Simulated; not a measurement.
# SmBi, PBE: a self-consistent calculation at fixed positions

Program: an electronic-structure code (development build), plane waves with its own PAW datasets. The cell is a known structure type with other elements put in, at an estimated volume. It was generated, and needn't be a real material.

## Input

Lengths are in Å, energies in eV and positions fractional. Keys for the starting density, mixing and convergence are left out.

```yaml
crystal:
  lattice:
    - [0.0, 3.211415, 3.211415]
    - [3.211415, 0.0, 3.211415]
    - [3.211415, 3.211415, 0.0]
  atoms:
    - { symbol: Sm, position: [0.0, 0.0, 0.0] }
    - { symbol: Bi, position: [0.5, 0.5, 0.5] }
kpoints:
  mp_grid: { grid: [5, 5, 5], shift: [0.0, 0.0, 0.0] }
magnetization:
  spin_polarized: false
scf:
  occupations: { method: fermi_dirac, width: 0.0123 }
  lower_state_search: "off"
hamiltonian:
  pseudopotentials: { kind: paw }
  xc: pbe
basis:
  ecutwfc: 420
```

## Result

- Free energy: -20637.8464 eV per cell, -10318.9232 eV per atom (its zero depends on the PAW datasets)
- Energy extrapolated to zero smearing: -20637.8359 eV per cell
- Valence electrons: 31
- k-points at the start of the run: 10
- Spin: not polarised

Electrons near each atom are the smooth valence density's integral over a sphere (radii in Å: Sm 1.40, Bi 1.40). The spheres may overlap, only waves up to 11 Å⁻¹ are summed, and the values aren't ionic charges.

| Atom | Electrons |
|---|---|
| Sm 1 | 13.66 |
| Bi 2 | 13.05 |

Long-wave Fourier components of the smooth valence density, as its integral over the cell times exp(-iG·r), in electrons:

| h k l | d, Å | Re | Im |
|---|---|---|---|
| 0 0 1 | 3.708 | 0.62 | 0.00 |
| 0 1 0 | 3.708 | 0.62 | 0.00 |
| 1 0 0 | 3.708 | 0.62 | 0.00 |
| 1 1 1 | 3.708 | 0.62 | 0.00 |
| 0 1 1 | 3.211 | 17.7 | 0.00 |
| 1 0 1 | 3.211 | 17.7 | 0.00 |
| 1 1 0 | 3.211 | 17.7 | 0.00 |
| 0 1 -1 | 2.271 | 11.7 | 0.00 |
| 1 0 -1 | 2.271 | 11.7 | 0.00 |
| 1 1 2 | 2.271 | 11.7 | 0.00 |
| 1 2 1 | 2.271 | 11.7 | 0.00 |
| 1 -1 0 | 2.271 | 11.7 | 0.00 |
| 2 1 1 | 2.271 | 11.7 | 0.00 |
| 1 1 -1 | 1.937 | 0.84 | 0.00 |

A later search on this cell and these settings reached a state 20 meV per atom lower, so the state above isn't the ground state.
